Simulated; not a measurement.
# Mn4Ge4Dy4, a composed functional: a self-consistent calculation at fixed positions

Program: an electronic-structure code (development build), plane waves with its own PAW datasets. The cell is a known structure type with other elements put in, at an estimated volume. It was generated, and needn't be a real material.

## Input

Lengths are in Å, energies in eV and positions fractional. Keys for the starting density, mixing and convergence are left out.

```yaml
crystal:
  lattice:
    - [7.042217, 0.0, 0.0]
    - [0.0, 4.112148, 0.0]
    - [0.0, 0.0, 8.145893]
  atoms:
    - { symbol: Mn, position: [0.134, 0.25, 0.069] }
    - { symbol: Mn, position: [0.366, 0.75, 0.569] }
    - { symbol: Mn, position: [0.634, 0.25, 0.431] }
    - { symbol: Mn, position: [0.866, 0.75, 0.931] }
    - { symbol: Ge, position: [0.262, 0.25, 0.381] }
    - { symbol: Ge, position: [0.238, 0.75, 0.881] }
    - { symbol: Ge, position: [0.762, 0.25, 0.119] }
    - { symbol: Ge, position: [0.738, 0.75, 0.619] }
    - { symbol: Dy, position: [0.033, 0.25, 0.681] }
    - { symbol: Dy, position: [0.467, 0.75, 0.181] }
    - { symbol: Dy, position: [0.533, 0.25, 0.819] }
    - { symbol: Dy, position: [0.967, 0.75, 0.319] }
kpoints:
  mp_grid: { grid: [3, 5, 3], shift: [0.0, 0.5, 0.5] }
magnetization:
  spin_polarized: false
scf:
  occupations: { method: fermi_dirac }
  lower_state_search: "off"
hamiltonian:
  pseudopotentials: { kind: paw }
  xc: { exchange: { b88: 0.43, rpw86: 0.57 }, correlation: pbesol }
basis:
  ecutwfc: 420
```

## Result

- Free energy: -75635.3308 eV per cell, -6302.9442 eV per atom (its zero depends on the PAW datasets)
- Energy extrapolated to zero smearing: -75633.6651 eV per cell
- Valence electrons: 196
- k-points at the start of the run: 12
- Spin: not polarised

Electrons near each atom are the smooth valence density's integral over a sphere (radii in Å: Mn 1.40, Ge 1.40, Dy 1.40). The spheres may overlap, only waves up to 11 Å⁻¹ are summed, and the values aren't ionic charges.

| Atom | Electrons |
|---|---|
| Mn 1 | 14.35 |
| Mn 2 | 14.35 |
| Mn 3 | 14.35 |
| Mn 4 | 14.35 |
| Ge 5 | 13.08 |
| Ge 6 | 13.08 |
| Ge 7 | 13.08 |
| Ge 8 | 13.08 |
| Dy 9 | 17.95 |
| Dy 10 | 17.95 |
| Dy 11 | 17.95 |
| Dy 12 | 17.95 |

Long-wave Fourier components of the smooth valence density, as its integral over the cell times exp(-iG·r), in electrons:

| h k l | d, Å | Re | Im |
|---|---|---|---|
| 1 0 1 | 5.327 | 6.96 | 0.00 |
| 1 0 -1 | 5.327 | 6.96 | 0.00 |
| 0 0 2 | 4.073 | -4.37 | 0.00 |
| 0 1 1 | 3.671 | 3.25 | 0.00 |
| 0 1 -1 | 3.671 | -3.25 | 0.00 |
| 1 0 2 | 3.526 | 7.32 | 0.00 |
| 1 0 -2 | 3.526 | -7.32 | 0.00 |
| 2 0 0 | 3.521 | 4.41 | 0.00 |
| 1 1 1 | 3.255 | 4.71 | 0.00 |
| 1 1 -1 | 3.255 | 4.71 | 0.00 |
| 1 -1 1 | 3.255 | -4.71 | 0.00 |
| 1 -1 -1 | 3.255 | -4.71 | 0.00 |
| 2 0 1 | 3.232 | 5.48 | 0.00 |
| 2 0 -1 | 3.232 | -5.48 | 0.00 |

This state isn't known to be the ground state.
